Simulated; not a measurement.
# Ge2Hf2Tl2, PBE: a self-consistent calculation at fixed positions

Program: an electronic-structure code (development build), plane waves with its own PAW datasets. The cell is a known structure type with other elements put in, at an estimated volume. It was generated, and needn't be a real material.

## Input

Lengths are in Å, energies in eV and positions fractional. Keys for the starting density, mixing and convergence are left out.

```yaml
crystal:
  lattice:
    - [3.768804, 0.0, 0.0]
    - [0.0, 3.768804, 0.0]
    - [0.0, 0.0, 8.289281]
  atoms:
    - { symbol: Ge, position: [0.0, 0.0, 0.0] }
    - { symbol: Ge, position: [0.5, 0.5, 0.0] }
    - { symbol: Hf, position: [0.0, 0.5, 0.275] }
    - { symbol: Hf, position: [0.5, 0.0, 0.725] }
    - { symbol: Tl, position: [0.0, 0.5, 0.617] }
    - { symbol: Tl, position: [0.5, 0.0, 0.383] }
kpoints:
  mp_grid: { grid: [5, 5, 2], shift: [0.5, 0.5, 0.5] }
magnetization:
  spin_polarized: false
scf:
  occupations: { method: cold, width: 0.192 }
  lower_state_search: "off"
hamiltonian:
  pseudopotentials: { kind: paw }
  xc: pbe
basis:
  ecutwfc: 420
```

## Result

- Free energy: -62919.0029 eV per cell, -10486.5005 eV per atom (its zero depends on the PAW datasets)
- Energy extrapolated to zero smearing: -62918.9984 eV per cell
- Valence electrons: 106
- k-points at the start of the run: 6
- Spin: not polarised

Electrons near each atom are the smooth valence density's integral over a sphere (radii in Å: Ge 1.40, Hf 1.40, Tl 1.40). The spheres may overlap, only waves up to 11 Å⁻¹ are summed, and the values aren't ionic charges.

| Atom | Electrons |
|---|---|
| Ge 1 | 13.08 |
| Ge 2 | 13.08 |
| Hf 3 | 24.09 |
| Hf 4 | 24.09 |
| Tl 5 | 11.69 |
| Tl 6 | 11.69 |

Long-wave Fourier components of the smooth valence density, as its integral over the cell times exp(-iG·r), in electrons:

| h k l | d, Å | Re | Im |
|---|---|---|---|
| 0 0 1 | 8.289 | 1.23 | 0.00 |
| 0 0 2 | 4.145 | -14.9 | 0.00 |
| 0 1 1 | 3.431 | 0.00 | 26.6 |
| 0 1 -1 | 3.431 | 0.00 | -26.6 |
| 1 0 1 | 3.431 | 0.00 | -26.6 |
| 1 0 -1 | 3.431 | 0.00 | 26.6 |
| 0 1 2 | 2.788 | 0.00 | 2.43 |
| 0 1 -2 | 2.788 | 0.00 | -2.43 |
| 1 0 2 | 2.788 | 0.00 | -2.43 |
| 1 0 -2 | 2.788 | 0.00 | 2.43 |
| 0 0 3 | 2.763 | 40.5 | 0.00 |
| 1 1 0 | 2.665 | -25.7 | 0.00 |
| 1 -1 0 | 2.665 | -25.7 | 0.00 |
| 1 1 1 | 2.537 | 30.4 | 0.00 |

This state isn't known to be the ground state.
